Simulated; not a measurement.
# HSiInCa, a composed functional: a self-consistent calculation at fixed positions

Program: an electronic-structure code (development build), plane waves with its own PAW datasets. The cell is a known structure type with other elements put in, then strained and with its atoms displaced. It was generated, and needn't be a real material.

## Input

Lengths are in Å, energies in eV and positions fractional. Keys for the starting density, mixing and convergence are left out.

```yaml
crystal:
  lattice:
    - [4.306509, -0.102779, 0.053185]
    - [-2.242264, 3.657283, -0.025677]
    - [0.061917, 0.001231, 4.990119]
  atoms:
    - { symbol: H, position: [0.664665, 0.334004, 0.918526] }
    - { symbol: Si, position: [0.34405, 0.675987, 0.422038] }
    - { symbol: In, position: [0.665545, 0.337829, 0.571238] }
    - { symbol: Ca, position: [0.004149, 0.999929, 0.005531] }
kpoints:
  mp_grid: { grid: [5, 5, 4], shift: [0.5, 0.0, 0.0] }
magnetization:
  spin_polarized: false
scf:
  occupations: { method: gaussian, width: 0.0144 }
  lower_state_search: "off"
hamiltonian:
  pseudopotentials: { kind: paw }
  xc:
    exchange: { pbe: { weight: 1.0, kappa: 0.536, mu: 0.2151 } }
    correlation: pbe
basis:
  ecutwfc: 420
```

## Result

- Free energy: -8047.7096 eV per cell, -2011.9274 eV per atom (its zero depends on the PAW datasets)
- Energy extrapolated to zero smearing: -8047.7096 eV per cell
- Valence electrons: 28
- k-points at the start of the run: 51
- Spin: not polarised

Electrons near each atom are the smooth valence density's integral over a sphere (radii in Å: H 0.66, Si 1.40, In 1.40, Ca 1.40). The spheres may overlap, only waves up to 11 Å⁻¹ are summed, and the values aren't ionic charges.

| Atom | Electrons |
|---|---|
| H 1 | 0.68 |
| Si 2 | 3.35 |
| In 3 | 11.81 |
| Ca 4 | 8.39 |

Long-wave Fourier components of the smooth valence density, as its integral over the cell times exp(-iG·r), in electrons:

| h k l | d, Å | Re | Im |
|---|---|---|---|
| 0 0 1 | 4.989 | -3.23 | 3.40 |
| 1 -1 0 | 3.775 | 1.02 | -7.17 |
| 1 0 0 | 3.617 | 0.56 | 6.60 |
| 0 1 0 | 3.603 | 0.61 | -6.55 |
| 1 -1 1 | 3.041 | 12.8 | 2.89 |
| 1 -1 -1 | 2.980 | 5.24 | 6.11 |
| 1 0 1 | 2.959 | 5.60 | -6.39 |
| 0 1 1 | 2.923 | 12.4 | 2.55 |
| 0 1 -1 | 2.919 | 5.56 | 6.18 |
| 1 0 -1 | 2.899 | 12.3 | -2.92 |
| 0 0 2 | 2.494 | 9.26 | -4.34 |
| 2 -1 0 | 2.151 | 9.83 | 0.03 |
| 1 -2 0 | 2.142 | 9.75 | 0.25 |
| 1 -1 2 | 2.102 | -0.91 | -1.77 |

This state isn't known to be the ground state.
